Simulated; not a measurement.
# Hf2Se4Cs4, PBE +U: a self-consistent calculation at fixed positions

Program: an electronic-structure code (development build), plane waves with its own PAW datasets. The cell is a known structure type with other elements put in, then strained and with its atoms displaced. It was generated, and needn't be a real material.

## Input

Lengths are in Å, energies in eV and positions fractional. Keys for the starting density, mixing and convergence are left out.

```yaml
crystal:
  lattice:
    - [-0.189363, 0.039892, 6.947571]
    - [7.63352, 0.117809, -0.215003]
    - [4.022615, 7.199949, -3.538546]
  atoms:
    - { symbol: Hf, position: [0.250231, 0.002175, 0.987136] }
    - { symbol: Hf, position: [0.763755, 0.006268, 0.012352] }
    - { symbol: Se, position: [0.901076, 0.276452, 0.812603] }
    - { symbol: Se, position: [0.099415, 0.708858, 0.206203] }
    - { symbol: Se, position: [0.597145, 0.072495, 0.207938] }
    - { symbol: Se, position: [0.398202, 0.916071, 0.789824] }
    - { symbol: Cs, position: [0.148497, 0.189296, 0.289066] }
    - { symbol: Cs, position: [0.850985, 0.808357, 0.705131] }
    - { symbol: Cs, position: [0.323852, 0.510781, 0.68267] }
    - { symbol: Cs, position: [0.648406, 0.510287, 0.297971] }
kpoints:
  mp_grid: { grid: [3, 3, 3], shift: [0.5, 0.5, 0.0] }
magnetization:
  spin_polarized: false
scf:
  occupations: { method: fermi_dirac, width: 0.0304 }
  lower_state_search: "off"
hamiltonian:
  pseudopotentials: { kind: paw }
  xc: pbe
  hubbard:
    projectors: all-electron-ortho-atomic
    sites: [{ species: Hf, l: d, u_eff: 5.94 }]
basis:
  ecutwfc: 420
```

## Result

- Free energy: -76000.2661 eV per cell, -7600.0266 eV per atom (its zero depends on the PAW datasets)
- Energy extrapolated to zero smearing: -76000.2661 eV per cell
- Valence electrons: 152
- k-points at the start of the run: 14
- Spin: not polarised

Electrons near each atom are the smooth valence density's integral over a sphere (radii in Å: Hf 1.40, Se 1.40, Cs 1.40). The spheres may overlap, only waves up to 11 Å⁻¹ are summed, and the values aren't ionic charges.

| Atom | Electrons |
|---|---|
| Hf 1 | 23.97 |
| Hf 2 | 24.02 |
| Se 3 | 15.24 |
| Se 4 | 15.13 |
| Se 5 | 15.14 |
| Se 6 | 15.09 |
| Cs 7 | 6.71 |
| Cs 8 | 6.71 |
| Cs 9 | 6.70 |
| Cs 10 | 6.70 |

Eigenvalues of the Hubbard occupation matrices (for one spin):

- Hf 1 5d: 0.08 0.15 0.16 0.32 0.80
- Hf 2 5d: 0.08 0.15 0.18 0.31 0.80

Long-wave Fourier components of the smooth valence density, as its integral over the cell times exp(-iG·r), in electrons:

| h k l | d, Å | Re | Im |
|---|---|---|---|
| 0 0 1 | 7.158 | 56.2 | -0.84 |
| 0 1 1 | 6.817 | 56.6 | -2.15 |
| 0 1 0 | 6.642 | 58.2 | 0.37 |
| 1 0 0 | 6.276 | 2.96 | -1.09 |
| 1 0 -1 | 6.213 | -0.27 | 0.95 |
| 1 -1 -1 | 5.279 | -0.62 | 1.31 |
| 1 1 0 | 4.995 | 1.21 | -0.21 |
| 1 -1 -2 | 4.273 | 25.3 | 1.06 |
| 1 -1 0 | 4.225 | -29.6 | 2.37 |
| 1 1 1 | 4.155 | 35.1 | -0.72 |
| 0 1 2 | 4.103 | 43.0 | -3.19 |
| 1 1 -1 | 4.040 | -30.3 | -3.14 |
| 0 1 -1 | 3.989 | 43.2 | -3.79 |
| 1 0 1 | 3.956 | 7.20 | 1.65 |

This state isn't known to be the ground state.
